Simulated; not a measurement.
# MnO3Ca, PBE +U: a self-consistent calculation at fixed positions

Program: an electronic-structure code (development build), plane waves with its own PAW datasets. The cell is a known structure type with other elements put in, at an estimated volume. It was generated, and needn't be a real material.

## Input

Lengths are in Å, energies in eV and positions fractional. Keys for the starting density, mixing and convergence are left out.

```yaml
crystal:
  lattice:
    - [3.7488723, 0.0, 0.0]
    - [0.0, 3.7488723, 0.0]
    - [0.0, 0.0, 3.7488723]
  atoms:
    - { symbol: Mn, position: [0.0, 0.0, 0.0], spin: 4.5 }
    - { symbol: O, position: [0.5, 0.0, 0.0] }
    - { symbol: O, position: [0.0, 0.5, 0.0] }
    - { symbol: O, position: [0.0, 0.0, 0.5] }
    - { symbol: Ca, position: [0.5, 0.5, 0.5] }
kpoints:
  mp_grid: { grid: [5, 5, 5], shift: [0.0, 0.0, 0.0] }
magnetization:
  spin_polarized: true
scf:
  occupations: { method: fermi_dirac, width: 0.011 }
hamiltonian:
  pseudopotentials: { kind: paw }
  xc: pbe
  hubbard:
    sites: [{ species: Mn, l: d, u_eff: 3.64 }]
    projectors: all-electron-ortho-atomic
basis:
  ecutwfc: 420
```

## Result

- Free energy: -7419.0759 eV per cell, -1483.8152 eV per atom (its zero depends on the PAW datasets)
- Energy extrapolated to zero smearing: -7419.0752 eV per cell
- Valence electrons: 43
- k-points at the start of the run: 10
- Spin: collinear
- Total spin moment of the cell: about 3.2 μB

Electrons near each atom are the smooth valence density's integral over a sphere (radii in Å: Mn 1.40, O 0.95, Ca 1.40). The spheres may overlap, only waves up to 11 Å⁻¹ are summed, and the values aren't ionic charges. The spin moments are the program's own, from other spheres that don't overlap.

| Atom | Electrons | Spin moment, μB |
|---|---|---|
| Mn 1 | 16.07 | 2.61 |
| O 2 | 5.74 | 0.05 |
| O 3 | 5.74 | 0.05 |
| O 4 | 5.74 | 0.05 |
| Ca 5 | 8.43 | 0.01 |

Eigenvalues of the Hubbard occupation matrices (spin up; spin down):

- Mn 1 3d: 0.50 0.50 1.00 1.00 1.00; 0.15 0.15 0.15 0.30 0.30

Long-wave Fourier components of the smooth valence density, as its integral over the cell times exp(-iG·r), in electrons:

| h k l | d, Å | Re | Im |
|---|---|---|---|
| 0 0 1 | 3.749 | 9.81 | 0.00 |
| 0 1 0 | 3.749 | 9.81 | 0.00 |
| 1 0 0 | 3.749 | 9.81 | 0.00 |
| 0 1 1 | 2.651 | 10.3 | 0.00 |
| 0 1 -1 | 2.651 | 10.3 | 0.00 |
| 1 0 1 | 2.651 | 10.3 | 0.00 |
| 1 0 -1 | 2.651 | 10.3 | 0.00 |
| 1 1 0 | 2.651 | 10.3 | 0.00 |
| 1 -1 0 | 2.651 | 10.3 | 0.00 |
| 1 1 1 | 2.164 | -6.07 | 0.00 |
| 1 1 -1 | 2.164 | -6.07 | 0.00 |
| 1 -1 1 | 2.164 | -6.07 | 0.00 |
| 1 -1 -1 | 2.164 | -6.07 | 0.00 |
| 0 0 2 | 1.874 | 18.4 | 0.00 |

This state isn't known to be the ground state.
